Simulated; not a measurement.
# O2SNd2, PBE +U with spin-orbit coupling: a self-consistent calculation at fixed positions

Program: an electronic-structure code (development build), plane waves with its own PAW datasets. The cell matches entry 4124662 of the Crystallography Open Database, at 0.974 times its volume per atom.

## Input

Lengths are in Å, energies in eV and positions fractional. Keys for the starting density, mixing and convergence are left out.

```yaml
crystal:
  lattice:
    - [3.911449, 0.0, 0.0]
    - [-1.955725, 3.387418, 0.0]
    - [0.0, 0.0, 6.730548]
  atoms:
    - { symbol: O, position: [0.3333, 0.6667, 0.64] }
    - { symbol: O, position: [0.6667, 0.3333, 0.36] }
    - { symbol: S, position: [0.0, 0.0, 0.0] }
    - { symbol: Nd, position: [0.3333, 0.6667, 0.29], spin: 3, spin_axis: [0.0, 0.0, 1.0] }
    - { symbol: Nd, position: [0.6667, 0.3333, 0.71], spin: 3, spin_axis: [0.0, 0.0, 1.0] }
kpoints:
  mp_grid: { grid: [5, 5, 3], shift: [0.0, 0.0, 0.0] }
magnetization:
  noncollinear: true
  spin_orbit: true
scf:
  occupations: { method: fermi_dirac, width: 0.0112 }
hamiltonian:
  pseudopotentials: { kind: paw_fr }
  xc: pbe
  hubbard:
    sites: [{ species: Nd, l: f, u_eff: 6.79 }]
    projectors: all-electron-ortho-atomic
basis:
  ecutwfc: 420
```

## Result

- Free energy: -16721.5463 eV per cell, -3344.3093 eV per atom (its zero depends on the PAW datasets)
- Energy extrapolated to zero smearing: -16721.5463 eV per cell
- Valence electrons: 46
- k-points at the start of the run: 75 (the crystal's symmetry wasn't imposed)
- Spin: spinor wavefunctions
- Total spin moment of the cell: about (0.3, 0.6, 0.4) μB

Electrons near each atom are the smooth valence density's integral over a sphere (radii in Å: O 0.95, S 1.32, Nd 1.40). The spheres may overlap, only waves up to 11 Å⁻¹ are summed, and the values aren't ionic charges. The spin moments are the program's own, under a smooth weight round each atom that overlaps its neighbours', so an atom can show some of a neighbour's spin and they needn't add up to the total.

| Atom | Electrons | Spin moment (x, y, z), μB |
|---|---|---|
| O 1 | 5.74 | -0.02, -0.01, 0.05 |
| O 2 | 5.74 | 0.03, 0.03, -0.03 |
| S 3 | 5.42 | 0.00, 0.00, 0.00 |
| Nd 4 | 11.56 | 1.34, 1.22, -1.96 |
| Nd 5 | 11.56 | -1.07, -0.67, 2.36 |

Eigenvalues of the Hubbard occupation matrices (spin and orbital together):

- Nd 4 4f: 0.01 0.01 0.01 0.01 0.01 0.01 0.01 0.01 0.01 0.02 0.03 0.99 0.99 0.99
- Nd 5 4f: 0.01 0.01 0.01 0.01 0.01 0.01 0.01 0.01 0.01 0.02 0.03 0.99 0.99 0.99

Long-wave Fourier components of the smooth valence density, as its integral over the cell times exp(-iG·r), in electrons:

| h k l | d, Å | Re | Im |
|---|---|---|---|
| 0 0 1 | 6.731 | -7.81 | 0.00 |
| 0 1 0 | 3.387 | -9.22 | 0.00 |
| 1 -1 0 | 3.387 | -9.23 | 0.00 |
| 1 0 0 | 3.387 | -9.22 | 0.00 |
| 0 0 2 | 3.365 | -11.6 | 0.00 |
| 0 1 1 | 3.026 | 12.3 | 0.00 |
| 0 1 -1 | 3.026 | 2.46 | 0.00 |
| 1 -1 1 | 3.026 | 12.3 | 0.00 |
| 1 -1 -1 | 3.026 | 2.47 | 0.00 |
| 1 0 1 | 3.026 | 2.46 | 0.00 |
| 1 0 -1 | 3.026 | 12.3 | 0.00 |
| 0 1 2 | 2.387 | 8.83 | 0.00 |
| 0 1 -2 | 2.387 | 3.77 | 0.00 |
| 1 -1 2 | 2.387 | 8.83 | 0.00 |

This state isn't known to be the ground state. An open f shell has many self-consistent states, and a run often ends in a higher one.
